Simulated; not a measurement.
# Mn2Bi4Te8, r2SCAN: a self-consistent calculation at fixed positions

Program: an electronic-structure code (development build), plane waves with its own PAW datasets. The cell is a slab in vacuum. It was generated, and needn't be a real material.

## Input

Lengths are in Å, energies in eV and positions fractional. Keys for the starting density, mixing and convergence are left out.

```yaml
crystal:
  lattice:
    - [13.566979, 0.0, 0.0]
    - [-0.651804, -4.320298, 0.0]
    - [0.0, 0.0, 23.86781307]
  atoms:
    - { symbol: Mn, position: [0.979025, 0.391173, 0.46601989] }
    - { symbol: Mn, position: [0.949667, 0.870092, 0.62003985] }
    - { symbol: Bi, position: [0.26723, 0.536874, 0.37652613] }
    - { symbol: Bi, position: [0.242474, 0.038236, 0.53177452] }
    - { symbol: Bi, position: [0.715324, 0.745094, 0.3991647] }
    - { symbol: Bi, position: [0.689554, 0.257215, 0.55704426] }
    - { symbol: Te, position: [0.374132, 0.593114, 0.48345463] }
    - { symbol: Te, position: [0.351454, 0.100658, 0.64387186] }
    - { symbol: Te, position: [0.582067, 0.19362, 0.44160007] }
    - { symbol: Te, position: [0.563809, 0.696675, 0.60286912] }
    - { symbol: Te, position: [0.875948, 0.32761, 0.35612815] }
    - { symbol: Te, position: [0.858987, 0.824409, 0.51504784] }
    - { symbol: Te, position: [0.107732, 0.956536, 0.41707782] }
    - { symbol: Te, position: [0.080258, 0.432641, 0.58018221] }
kpoints:
  mp_grid: { grid: [2, 4, 1], shift: [0.5, 0.5, 0.0] }
magnetization:
  spin_polarized: false
scf:
  occupations: { method: fermi_dirac, width: 0.0363 }
  lower_state_search: "off"
hamiltonian:
  pseudopotentials: { kind: paw }
  xc: r2scan
efield:
  axis: 3
  dipole_correction: true
basis:
  ecutwfc: 500
```

## Result

- Free energy: -113401.5830 eV per cell, -8100.1131 eV per atom (its zero depends on the PAW datasets)
- Energy extrapolated to zero smearing: -113401.5450 eV per cell
- Valence electrons: 218
- k-points at the start of the run: 4
- Spin: not polarised

Electrons near each atom are the smooth valence density's integral over a sphere (radii in Å: Mn 1.40, Bi 1.40, Te 1.40). The spheres may overlap, only waves up to 11 Å⁻¹ are summed, and the values aren't ionic charges.

| Atom | Electrons |
|---|---|
| Mn 1 | 13.88 |
| Mn 2 | 13.86 |
| Bi 3 | 12.68 |
| Bi 4 | 12.67 |
| Bi 5 | 12.66 |
| Bi 6 | 12.70 |
| Te 7 | 14.03 |
| Te 8 | 13.92 |
| Te 9 | 14.07 |
| Te 10 | 13.99 |
| Te 11 | 13.99 |
| Te 12 | 14.04 |
| Te 13 | 14.00 |
| Te 14 | 14.03 |

Long-wave Fourier components of the smooth valence density, as its integral over the cell times exp(-iG·r), in electrons:

| h k l | d, Å | Re | Im |
|---|---|---|---|
| 0 0 1 | 23.868 | -182 | -0.48 |
| 1 0 0 | 13.415 | 17.7 | 1.10 |
| 0 0 2 | 11.934 | 97.1 | 0.52 |
| 1 0 1 | 11.694 | -6.93 | -11.3 |
| 1 0 -1 | 11.694 | -22.6 | 7.81 |
| 1 0 2 | 8.916 | 0.17 | 12.4 |
| 1 0 -2 | 8.916 | 15.1 | -7.19 |
| 0 0 3 | 7.956 | -9.93 | -0.47 |
| 1 0 3 | 6.843 | -1.46 | -1.77 |
| 1 0 -3 | 6.843 | 0.84 | -1.40 |
| 2 0 0 | 6.708 | -1.11 | 6.50 |
| 2 0 1 | 6.457 | -1.36 | 15.5 |
| 2 0 -1 | 6.457 | 1.08 | -16.8 |
| 0 0 4 | 5.967 | -38.7 | 1.25 |

This state isn't known to be the ground state.
